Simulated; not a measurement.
# NaH3, PBE: a self-consistent calculation at fixed positions

Program: an electronic-structure code (development build), plane waves with its own PAW datasets. The system is an isolated atom, molecule or cluster in a periodic box.

## Input

Lengths are in Å, energies in eV and positions fractional. Keys for the starting density, mixing and convergence are left out.

```yaml
crystal:
  lattice:
    - [11.0639, 0.0, 0.0]
    - [0.0, 11.0639, 0.0]
    - [0.0, 0.0, 11.0639]
  atoms:
    - { symbol: Na, position: [0.5, 0.5, 0.5], spin: 2.0 }
    - { symbol: H, position: [0.670748245, 0.5, 0.5], spin: 0.0 }
    - { symbol: H, position: [0.414625877, 0.647872318, 0.5], spin: 0.0 }
    - { symbol: H, position: [0.414625877, 0.352127682, 0.5], spin: 0.0 }
kpoints:
  mp_grid: { grid: [1, 1, 1], shift: [0.0, 0.0, 0.0] }
magnetization:
  spin_polarized: true
scf:
  occupations: { method: gaussian, width: 0.0421 }
hamiltonian:
  pseudopotentials: { kind: paw }
  xc: pbe
basis:
  ecutwfc: 420
```

## Result

- Free energy: -1528.4698 eV per cell, -382.1175 eV per atom (its zero depends on the PAW datasets)
- Energy extrapolated to zero smearing: -1528.4698 eV per cell
- Valence electrons: 12
- k-points at the start of the run: 1
- Spin: collinear
- Total spin moment of the cell: about 2.0 μB

Electrons near each atom are the smooth valence density's integral over a sphere (radii in Å: Na 1.40, H 0.66). The spheres may overlap, only waves up to 11 Å⁻¹ are summed, and the values aren't ionic charges. The spin moments are the program's own, from other spheres that don't overlap.

| Atom | Electrons | Spin moment, μB |
|---|---|---|
| Na 1 | 8.44 | 0.02 |
| H 2 | 0.52 | 0.44 |
| H 3 | 0.52 | 0.44 |
| H 4 | 0.52 | 0.44 |

Long-wave Fourier components of the smooth valence density, as its integral over the cell times exp(-iG·r), in electrons:

| h k l | d, Å | Re | Im |
|---|---|---|---|
| 0 0 1 | 11.064 | -11.7 | 0.00 |
| 0 1 0 | 11.064 | -10.7 | 0.00 |
| 1 0 0 | 11.064 | -10.7 | -0.15 |
| 0 1 1 | 7.823 | 10.5 | 0.00 |
| 0 1 -1 | 7.823 | 10.5 | 0.00 |
| 1 0 1 | 7.823 | 10.5 | 0.15 |
| 1 0 -1 | 7.823 | 10.5 | 0.15 |
| 1 1 0 | 7.823 | 9.72 | -0.28 |
| 1 -1 0 | 7.823 | 9.72 | -0.28 |
| 1 1 1 | 6.388 | -9.51 | 0.26 |
| 1 1 -1 | 6.388 | -9.51 | 0.26 |
| 1 -1 1 | 6.388 | -9.51 | 0.26 |
| 1 -1 -1 | 6.388 | -9.51 | 0.26 |
| 0 0 2 | 5.532 | 10.8 | 0.00 |

This state isn't known to be the ground state.
